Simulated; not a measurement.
# Mo2Br6Cs2, a composed functional: a self-consistent calculation at fixed positions

Program: an electronic-structure code (development build), plane waves with its own PAW datasets. The cell is a known structure type with other elements put in, at an estimated volume. It was generated, and needn't be a real material.

## Input

Lengths are in Å, energies in eV and positions fractional. Keys for the starting density, mixing and convergence are left out.

```yaml
crystal:
  lattice:
    - [3.833578, 6.639951, 0.0]
    - [-3.833578, 6.639951, 0.0]
    - [0.0, 0.0, 6.561065]
  atoms:
    - { symbol: Mo, position: [0.0, 0.0, 0.0] }
    - { symbol: Mo, position: [0.0, 0.0, 0.5] }
    - { symbol: Br, position: [0.153, 0.153, 0.25] }
    - { symbol: Br, position: [0.847, 0.306, 0.75] }
    - { symbol: Br, position: [0.694, 0.153, 0.25] }
    - { symbol: Br, position: [0.847, 0.847, 0.75] }
    - { symbol: Br, position: [0.153, 0.694, 0.25] }
    - { symbol: Br, position: [0.306, 0.847, 0.75] }
    - { symbol: Cs, position: [0.3333, 0.3334, 0.75] }
    - { symbol: Cs, position: [0.6666, 0.6667, 0.25] }
kpoints:
  mp_grid: { grid: [3, 3, 3], shift: [0.0, 0.0, 0.0] }
magnetization:
  spin_polarized: false
scf:
  occupations: { method: methfessel_paxton, width: 0.1676 }
  lower_state_search: "off"
hamiltonian:
  pseudopotentials: { kind: paw }
  xc: { exchange: r2scan, correlation: pbesol }
basis:
  ecutwfc: 500
```

## Result

- Free energy: -38145.8598 eV per cell, -3814.5860 eV per atom (its zero depends on the PAW datasets)
- Energy extrapolated to zero smearing: -38145.8537 eV per cell
- Valence electrons: 88
- k-points at the start of the run: 8
- Spin: not polarised

Electrons near each atom are the smooth valence density's integral over a sphere (radii in Å: Mo 1.40, Br 1.40, Cs 1.40). The spheres may overlap, only waves up to 11 Å⁻¹ are summed, and the values aren't ionic charges.

| Atom | Electrons |
|---|---|
| Mo 1 | 12.55 |
| Mo 2 | 12.55 |
| Br 3 | 6.21 |
| Br 4 | 6.21 |
| Br 5 | 6.21 |
| Br 6 | 6.21 |
| Br 7 | 6.21 |
| Br 8 | 6.21 |
| Cs 9 | 6.68 |
| Cs 10 | 6.68 |

Long-wave Fourier components of the smooth valence density, as its integral over the cell times exp(-iG·r), in electrons:

| h k l | d, Å | Re | Im |
|---|---|---|---|
| 0 1 0 | 6.640 | 26.9 | 0.00 |
| 1 0 0 | 6.640 | 26.9 | 0.00 |
| 1 1 0 | 6.640 | 26.9 | 0.00 |
| 0 1 1 | 4.667 | 2.50 | 0.00 |
| 0 1 -1 | 4.667 | -2.50 | 0.00 |
| 1 0 1 | 4.667 | 2.50 | 0.00 |
| 1 0 -1 | 4.667 | -2.50 | 0.00 |
| 1 1 1 | 4.667 | -2.51 | 0.00 |
| 1 1 -1 | 4.667 | 2.51 | 0.00 |
| 1 -1 0 | 3.834 | 19.9 | 0.01 |
| 1 2 0 | 3.834 | 19.9 | 0.00 |
| 2 1 0 | 3.834 | 19.9 | 0.00 |
| 0 2 0 | 3.320 | 3.44 | 0.00 |
| 2 0 0 | 3.320 | 3.44 | 0.00 |

This state isn't known to be the ground state.
